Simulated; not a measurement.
# BaAg2Eu2, a composed functional: a self-consistent calculation at fixed positions

Program: an electronic-structure code (development build), plane waves with its own PAW datasets. The cell is a known structure type with other elements put in, then strained and with its atoms displaced. It was generated, and needn't be a real material.

## Input

Lengths are in Å, energies in eV and positions fractional. Keys for the starting density, mixing and convergence are left out.

```yaml
crystal:
  lattice:
    - [4.647097, 0.001106, 0.004847]
    - [-2.322591, 4.020653, -0.001909]
    - [0.00795, 0.000974, 7.621595]
  atoms:
    - { symbol: Ba, position: [0.013508, 0.000452, 0.987143] }
    - { symbol: Ag, position: [0.363312, 0.691551, 0.61123] }
    - { symbol: Ag, position: [0.679636, 0.327114, 0.368872] }
    - { symbol: Eu, position: [0.359625, 0.670048, 0.249944] }
    - { symbol: Eu, position: [0.673949, 0.334381, 0.751585] }
kpoints:
  mp_grid: { grid: [5, 5, 3], shift: [0.0, 0.5, 0.0] }
magnetization:
  spin_polarized: false
scf:
  occupations: { method: fermi_dirac }
  lower_state_search: standard
hamiltonian:
  pseudopotentials: { kind: paw }
  xc: { exchange: r2scan, correlation: pbe }
basis:
  ecutwfc: 500
```

## Result

- Free energy: -38711.9839 eV per cell, -7742.3968 eV per atom (its zero depends on the PAW datasets)
- Energy extrapolated to zero smearing: -38711.8140 eV per cell
- Valence electrons: 82
- k-points at the start of the run: 38
- Spin: not polarised

Electrons near each atom are the smooth valence density's integral over a sphere (radii in Å: Ba 1.40, Ag 1.40, Eu 1.40). The spheres may overlap, only waves up to 11 Å⁻¹ are summed, and the values aren't ionic charges.

| Atom | Electrons |
|---|---|
| Ba 1 | 7.52 |
| Ag 2 | 18.19 |
| Ag 3 | 18.19 |
| Eu 4 | 14.89 |
| Eu 5 | 14.89 |

Long-wave Fourier components of the smooth valence density, as its integral over the cell times exp(-iG·r), in electrons:

| h k l | d, Å | Re | Im |
|---|---|---|---|
| 0 0 1 | 7.622 | -17.3 | -0.94 |
| 1 0 0 | 4.024 | -24.1 | 3.16 |
| 1 -1 0 | 4.023 | -21.7 | 1.79 |
| 0 1 0 | 4.021 | -19.0 | 0.87 |
| 0 0 2 | 3.811 | -16.7 | 1.19 |
| 1 0 1 | 3.562 | 13.4 | 0.03 |
| 1 -1 1 | 3.560 | 18.2 | -1.80 |
| 0 1 1 | 3.557 | 13.9 | -0.05 |
| 0 1 -1 | 3.556 | 11.1 | -3.36 |
| 1 0 -1 | 3.556 | 17.2 | -1.52 |
| 1 -1 -1 | 3.555 | 11.9 | -2.80 |
| 1 0 2 | 2.770 | -7.83 | -0.71 |
| 1 -1 2 | 2.769 | 30.4 | 0.35 |
| 0 1 2 | 2.766 | 32.7 | 1.64 |

This state isn't known to be the ground state.
